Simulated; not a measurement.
# La6Sn14Co4, r2SCAN: a self-consistent calculation at fixed positions

Program: an electronic-structure code (development build), plane waves with its own PAW datasets. The cell is a slab in vacuum. It was generated, and needn't be a real material.

## Input

Lengths are in Å, energies in eV and positions fractional. Keys for the starting density, mixing and convergence are left out.

```yaml
crystal:
  lattice:
    - [4.618828, 0.0, 0.0]
    - [-0.118946, -13.906214, 0.0]
    - [0.0, 0.0, 25.24600356]
  atoms:
    - { symbol: La, position: [0.005567, 0.636172, 0.33668695] }
    - { symbol: La, position: [0.034662, 0.668872, 0.50876245] }
    - { symbol: La, position: [0.044311, 0.399281, 0.44396947] }
    - { symbol: La, position: [0.058002, 0.471714, 0.6167132] }
    - { symbol: Sn, position: [0.521253, 0.88393, 0.4917139] }
    - { symbol: Sn, position: [0.497923, 0.925251, 0.66331305] }
    - { symbol: Sn, position: [0.541681, 0.222068, 0.46359749] }
    - { symbol: Sn, position: [0.552263, 0.28579, 0.63779279] }
    - { symbol: La, position: [0.537657, 0.015029, 0.38494277] }
    - { symbol: La, position: [0.514806, 0.071684, 0.56105599] }
    - { symbol: Sn, position: [0.033958, 0.03325, 0.48249555] }
    - { symbol: Sn, position: [0.015078, 0.105032, 0.65435831] }
    - { symbol: Sn, position: [0.505033, 0.44986, 0.35387732] }
    - { symbol: Sn, position: [0.522099, 0.480521, 0.52039593] }
    - { symbol: Sn, position: [0.491351, 0.616663, 0.43474861] }
    - { symbol: Sn, position: [0.506575, 0.650715, 0.60324355] }
    - { symbol: Sn, position: [0.967772, 0.189669, 0.37098009] }
    - { symbol: Sn, position: [0.994175, 0.249739, 0.54983128] }
    - { symbol: Sn, position: [0.038379, 0.848906, 0.39825308] }
    - { symbol: Sn, position: [0.016799, 0.886412, 0.58616497] }
    - { symbol: Co, position: [0.533229, 0.273341, 0.36666372] }
    - { symbol: Co, position: [0.518544, 0.325816, 0.5488352] }
    - { symbol: Co, position: [0.544763, 0.778397, 0.4068149] }
    - { symbol: Co, position: [0.583724, 0.815258, 0.59300992] }
kpoints:
  mp_grid: { grid: [4, 2, 1], shift: [0.5, 0.0, 0.0] }
magnetization:
  spin_polarized: false
scf:
  occupations: { method: fermi_dirac }
  lower_state_search: "off"
hamiltonian:
  pseudopotentials: { kind: paw }
  xc: r2scan
efield:
  axis: 3
  dipole_correction: true
  amplitude: -0.193
basis:
  ecutwfc: 500
```

## Result

- Free energy: -142656.8728 eV per cell, -5944.0364 eV per atom (its zero depends on the PAW datasets)
- Energy extrapolated to zero smearing: -142656.5391 eV per cell
- Valence electrons: 330
- k-points at the start of the run: 4
- Spin: not polarised

Electrons near each atom are the smooth valence density's integral over a sphere (radii in Å: La 1.40, Sn 1.40, Co 1.39). The spheres may overlap, only waves up to 11 Å⁻¹ are summed, and the values aren't ionic charges.

| Atom | Electrons |
|---|---|
| La 1 | 8.11 |
| La 2 | 8.23 |
| La 3 | 8.19 |
| La 4 | 8.14 |
| Sn 5 | 12.32 |
| Sn 6 | 12.24 |
| Sn 7 | 12.36 |
| Sn 8 | 12.29 |
| La 9 | 8.19 |
| La 10 | 8.33 |
| Sn 11 | 12.30 |
| Sn 12 | 12.09 |
| Sn 13 | 12.31 |
| Sn 14 | 12.53 |
| Sn 15 | 12.50 |
| Sn 16 | 12.38 |
| Sn 17 | 12.35 |
| Sn 18 | 12.38 |
| Sn 19 | 12.39 |
| Sn 20 | 12.40 |
| Co 21 | 16.65 |
| Co 22 | 17.18 |
| Co 23 | 16.76 |
| Co 24 | 17.08 |

Long-wave Fourier components of the smooth valence density, as its integral over the cell times exp(-iG·r), in electrons:

| h k l | d, Å | Re | Im |
|---|---|---|---|
| 0 0 1 | 25.246 | -265 | -0.40 |
| 0 1 0 | 13.906 | 13.2 | -10.9 |
| 0 0 2 | 12.623 | 116 | 0.06 |
| 0 1 1 | 12.181 | -10.6 | 25.5 |
| 0 1 -1 | 12.181 | -7.84 | -12.2 |
| 0 1 2 | 9.347 | 1.50 | -14.4 |
| 0 1 -2 | 9.347 | -0.28 | 17.6 |
| 0 0 3 | 8.415 | 20.9 | 2.95 |
| 0 1 3 | 7.200 | 9.94 | -10.2 |
| 0 1 -3 | 7.200 | 2.24 | 2.12 |
| 0 2 0 | 6.953 | -35.5 | 29.9 |
| 0 2 1 | 6.704 | 20.3 | -15.6 |
| 0 2 -1 | 6.704 | 39.5 | -36.8 |
| 0 0 4 | 6.311 | -77.2 | -9.96 |

This state isn't known to be the ground state.
